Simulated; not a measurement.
# Zn2Y, revPBE with spin-orbit coupling: a self-consistent calculation at fixed positions

Program: an electronic-structure code (development build), plane waves with its own PAW datasets. The cell is a crystal's, with a point defect. It was generated, and needn't be a real material.

## Input

Lengths are in Å, energies in eV and positions fractional. Keys for the starting density, mixing and convergence are left out.

```yaml
crystal:
  lattice:
    - [7.080047, -0.013853, 0.023778]
    - [-0.006926, 3.53048, 0.003026]
    - [0.011889, 0.003026, 3.533143]
  atoms:
    - { symbol: Zn, position: [0.24269, 0.499496, 0.507235] }
    - { symbol: Zn, position: [0.758187, 0.50061, 0.554988] }
    - { symbol: "Y", position: [0.544231, 0.989739, 0.013079] }
kpoints:
  mp_grid: { grid: [3, 5, 5], shift: [0.0, 0.0, 0.0] }
magnetization:
  noncollinear: true
  spin_orbit: true
scf:
  occupations: { method: fermi_dirac, width: 0.0833 }
hamiltonian:
  pseudopotentials: { kind: paw_fr }
  xc: revpbe
basis:
  ecutwfc: 420
```

## Result

- Free energy: -10499.4929 eV per cell, -3499.8310 eV per atom (its zero depends on the PAW datasets)
- Energy extrapolated to zero smearing: -10499.4468 eV per cell
- Valence electrons: 35
- k-points at the start of the run: 38
- Spin: spinor wavefunctions, with every site's spin moment under 0.01 μB

Electrons near each atom are the smooth valence density's integral over a sphere (radii in Å: Zn 1.40, Y 1.40). The spheres may overlap, only waves up to 11 Å⁻¹ are summed, and the values aren't ionic charges.

| Atom | Electrons |
|---|---|
| Zn 1 | 10.91 |
| Zn 2 | 11.15 |
| Y 3 | 8.88 |

Long-wave Fourier components of the smooth valence density, as its integral over the cell times exp(-iG·r), in electrons:

| h k l | d, Å | Re | Im |
|---|---|---|---|
| 1 0 0 | 7.080 | -7.87 | 2.59 |
| 2 0 0 | 3.540 | -12.9 | -3.24 |
| 0 0 1 | 3.533 | -11.5 | 3.01 |
| 0 1 0 | 3.530 | -12.1 | 0.41 |
| 1 0 1 | 3.170 | -8.40 | 2.58 |
| 1 -1 0 | 3.164 | -5.83 | 1.83 |
| 1 1 0 | 3.155 | -6.13 | 1.15 |
| 1 0 -1 | 3.153 | -3.51 | 1.41 |
| 2 0 1 | 2.509 | 17.8 | -5.44 |
| 2 -1 0 | 2.505 | 18.4 | -2.50 |
| 0 1 1 | 2.499 | 18.6 | -2.97 |
| 0 1 -1 | 2.495 | 18.6 | 3.48 |
| 2 1 0 | 2.495 | 18.7 | -2.05 |
| 2 0 -1 | 2.492 | 18.4 | 0.95 |

This state isn't known to be the ground state.
